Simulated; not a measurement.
# O6Ho2H6, PBE: a self-consistent calculation at fixed positions

Program: an electronic-structure code (development build), plane waves with its own PAW datasets. The cell is strained, with displaced atoms. It was generated, and needn't be a real material.

## Input

Lengths are in Å, energies in eV and positions fractional. Keys for the starting density, mixing and convergence are left out.

```yaml
crystal:
  lattice:
    - [6.381863, 0.004106, 0.004996]
    - [-3.187375, 5.491387, -0.003631]
    - [0.002833, -0.000742, 3.624263]
  atoms:
    - { symbol: O, position: [0.389778, 0.306347, 0.27045] }
    - { symbol: O, position: [0.083788, 0.402631, 0.748889] }
    - { symbol: O, position: [0.698783, 0.097269, 0.284059] }
    - { symbol: O, position: [0.598978, 0.695016, 0.764501] }
    - { symbol: O, position: [0.91394, 0.594813, 0.226175] }
    - { symbol: O, position: [0.300725, 0.91241, 0.737089] }
    - { symbol: Ho, position: [0.320491, 0.647158, 0.261577] }
    - { symbol: Ho, position: [0.675446, 0.347389, 0.726619] }
    - { symbol: H, position: [0.261119, 0.139191, 0.235712] }
    - { symbol: H, position: [0.139013, 0.283752, 0.76741] }
    - { symbol: H, position: [0.861575, 0.149147, 0.234306] }
    - { symbol: H, position: [0.720459, 0.852201, 0.773632] }
    - { symbol: H, position: [0.868366, 0.743919, 0.246214] }
    - { symbol: H, position: [0.137654, 0.855322, 0.767973] }
kpoints:
  mp_grid: { grid: [3, 4, 5], shift: [0.5, 0.5, 0.0] }
magnetization:
  spin_polarized: false
scf:
  occupations: { method: fermi_dirac, width: 0.1032 }
  lower_state_search: "off"
hamiltonian:
  pseudopotentials: { kind: paw }
  xc: pbe
basis:
  ecutwfc: 420
```

## Result

- Free energy: -26142.2157 eV per cell, -1867.3011 eV per atom (its zero depends on the PAW datasets)
- Energy extrapolated to zero smearing: -26141.4512 eV per cell
- Valence electrons: 84
- k-points at the start of the run: 30
- Spin: not polarised

Electrons near each atom are the smooth valence density's integral over a sphere (radii in Å: O 0.95, Ho 1.40, H 0.66). The spheres may overlap, only waves up to 11 Å⁻¹ are summed, and the values aren't ionic charges.

| Atom | Electrons |
|---|---|
| O 1 | 5.84 |
| O 2 | 5.85 |
| O 3 | 5.86 |
| O 4 | 5.90 |
| O 5 | 5.72 |
| O 6 | 5.86 |
| Ho 7 | 18.81 |
| Ho 8 | 18.81 |
| H 9 | 1.05 |
| H 10 | 1.02 |
| H 11 | 1.15 |
| H 12 | 1.24 |
| H 13 | 0.74 |
| H 14 | 1.20 |

Long-wave Fourier components of the smooth valence density, as its integral over the cell times exp(-iG·r), in electrons:

| h k l | d, Å | Re | Im |
|---|---|---|---|
| 1 0 0 | 5.521 | -16.8 | -0.50 |
| 1 -1 0 | 5.515 | -19.0 | 0.27 |
| 0 1 0 | 5.493 | -23.0 | -0.66 |
| 0 0 1 | 3.624 | -3.92 | 0.09 |
| 2 -1 0 | 3.191 | 15.6 | -0.59 |
| 1 1 0 | 3.178 | 17.0 | 0.50 |
| 1 -2 0 | 3.175 | 17.9 | -1.27 |
| 1 0 1 | 3.031 | -13.6 | -0.94 |
| 1 -1 1 | 3.031 | 18.0 | 0.27 |
| 1 0 -1 | 3.028 | 18.5 | -0.01 |
| 1 -1 -1 | 3.027 | -13.8 | 0.65 |
| 0 1 -1 | 3.026 | -12.6 | 1.98 |
| 0 1 1 | 3.025 | 13.1 | 3.13 |
| 2 0 0 | 2.761 | -17.6 | -0.36 |

This state isn't known to be the ground state.
